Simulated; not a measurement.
# Os, a composed functional: a self-consistent calculation at fixed positions

Program: an electronic-structure code (development build), plane waves with its own PAW datasets. The system is an isolated atom, molecule or cluster in a periodic box.

## Input

Lengths are in Å, energies in eV and positions fractional. Keys for the starting density, mixing and convergence are left out.

```yaml
crystal:
  lattice:
    - [8.460324, 0.0, 0.0]
    - [0.0, 8.460324, 0.0]
    - [0.0, 0.0, 8.460324]
  atoms:
    - { symbol: Os, position: [0.5, 0.5, 0.5], spin: 4.0 }
kpoints:
  mp_grid: { grid: [1, 1, 1], shift: [0, 0, 0] }
magnetization:
  spin_polarized: true
scf:
  occupations: { method: gaussian, width: 0.1513 }
hamiltonian:
  pseudopotentials: { kind: paw }
  xc:
    exchange: pbe
    correlation: pbe
    exx: { coeff: 0.135, omega: 0.245 }
basis:
  ecutwfc: 420
```

## Result

- Free energy: -11377.3575 eV per cell, -11377.3575 eV per atom (its zero depends on the PAW datasets)
- Energy extrapolated to zero smearing: -11377.3575 eV per cell
- Valence electrons: 16
- k-points at the start of the run: 1
- Spin: collinear
- Total spin moment of the cell: about 4.0 μB

Electrons near each atom are the smooth valence density's integral over a sphere (radii in Å: Os 1.40). The spheres may overlap, only waves up to 11 Å⁻¹ are summed, and the values aren't ionic charges. The spin moments are the program's own, from other spheres that don't overlap.

| Atom | Electrons | Spin moment, μB |
|---|---|---|
| Os 1 | 14.01 | 4.01 |

Long-wave Fourier components of the smooth valence density, as its integral over the cell times exp(-iG·r), in electrons:

| h k l | d, Å | Re | Im |
|---|---|---|---|
| 0 0 1 | 8.460 | -14.7 | 0.00 |
| 0 1 0 | 8.460 | -14.6 | 0.00 |
| 1 0 0 | 8.460 | -14.6 | 0.00 |
| 0 1 1 | 5.982 | 13.5 | 0.00 |
| 0 1 -1 | 5.982 | 13.5 | 0.00 |
| 1 0 1 | 5.982 | 13.5 | 0.00 |
| 1 0 -1 | 5.982 | 13.5 | 0.00 |
| 1 1 0 | 5.982 | 13.5 | 0.00 |
| 1 -1 0 | 5.982 | 13.5 | 0.00 |
| 1 1 1 | 4.885 | -12.5 | 0.00 |
| 1 1 -1 | 4.885 | -12.5 | 0.00 |
| 1 -1 1 | 4.885 | -12.5 | 0.00 |
| 1 -1 -1 | 4.885 | -12.5 | 0.00 |
| 0 0 2 | 4.230 | 11.8 | 0.00 |

This state isn't known to be the ground state.
